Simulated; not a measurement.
# H4Al4Sr2, PBE: a self-consistent calculation at fixed positions

Program: an electronic-structure code (development build), plane waves with its own PAW datasets. The cell is strained, with displaced atoms. It was generated, and needn't be a real material.

## Input

Lengths are in Å, energies in eV and positions fractional. Keys for the starting density, mixing and convergence are left out.

```yaml
crystal:
  lattice:
    - [6.807174, 4.051951, -0.030624]
    - [-2.189994, 3.915008, -0.123344]
    - [0.048369, -0.120671, 4.565083]
  atoms:
    - { symbol: H, position: [0.174958, 0.492593, 0.075177] }
    - { symbol: H, position: [0.657516, 0.034554, 0.11594] }
    - { symbol: H, position: [0.344167, 0.040302, 0.893726] }
    - { symbol: H, position: [0.840885, 0.488253, 0.907906] }
    - { symbol: Al, position: [0.1566, 0.519959, 0.444522] }
    - { symbol: Al, position: [0.652821, 0.977711, 0.470668] }
    - { symbol: Al, position: [0.342959, 0.018391, 0.557992] }
    - { symbol: Al, position: [0.83712, 0.539198, 0.572693] }
    - { symbol: Sr, position: [0.998913, 0.011157, 0.993747] }
    - { symbol: Sr, position: [0.501457, 0.486529, 0.002004] }
kpoints:
  mp_grid: { grid: [3, 4, 4], shift: [0.5, 0.0, 0.5] }
magnetization:
  spin_polarized: false
scf:
  occupations: { method: fermi_dirac }
  lower_state_search: "off"
hamiltonian:
  pseudopotentials: { kind: paw }
  xc: pbe
basis:
  ecutwfc: 420
```

## Result

- Free energy: -9304.0166 eV per cell, -930.4017 eV per atom (its zero depends on the PAW datasets)
- Energy extrapolated to zero smearing: -9304.0008 eV per cell
- Valence electrons: 36
- k-points at the start of the run: 24
- Spin: not polarised

Electrons near each atom are the smooth valence density's integral over a sphere (radii in Å: H 0.66, Al 1.40, Sr 1.40). The spheres may overlap, only waves up to 11 Å⁻¹ are summed, and the values aren't ionic charges.

| Atom | Electrons |
|---|---|
| H 1 | 0.67 |
| H 2 | 0.69 |
| H 3 | 0.73 |
| H 4 | 0.71 |
| Al 5 | 2.19 |
| Al 6 | 2.30 |
| Al 7 | 2.37 |
| Al 8 | 2.34 |
| Sr 9 | 8.04 |
| Sr 10 | 8.06 |

Long-wave Fourier components of the smooth valence density, as its integral over the cell times exp(-iG·r), in electrons:

| h k l | d, Å | Re | Im |
|---|---|---|---|
| 1 0 0 | 7.919 | -0.25 | 0.11 |
| 0 0 1 | 4.560 | 10.4 | 0.67 |
| 0 1 0 | 4.479 | 0.01 | -1.00 |
| 1 0 -1 | 3.963 | 0.21 | -0.36 |
| 2 0 0 | 3.959 | 8.79 | 0.02 |
| 1 1 0 | 3.944 | 7.39 | 0.50 |
| 1 0 1 | 3.940 | 0.02 | 0.33 |
| 1 -1 0 | 3.855 | 8.03 | -0.47 |
| 0 1 -1 | 3.288 | -0.30 | -1.67 |
| 0 1 1 | 3.110 | -0.21 | -1.13 |
| 1 1 -1 | 3.063 | 7.47 | 0.33 |
| 1 -1 1 | 3.011 | 11.0 | 0.14 |
| 2 1 0 | 3.006 | 0.35 | -0.56 |
| 2 0 -1 | 3.000 | 11.1 | 0.03 |

This state isn't known to be the ground state.
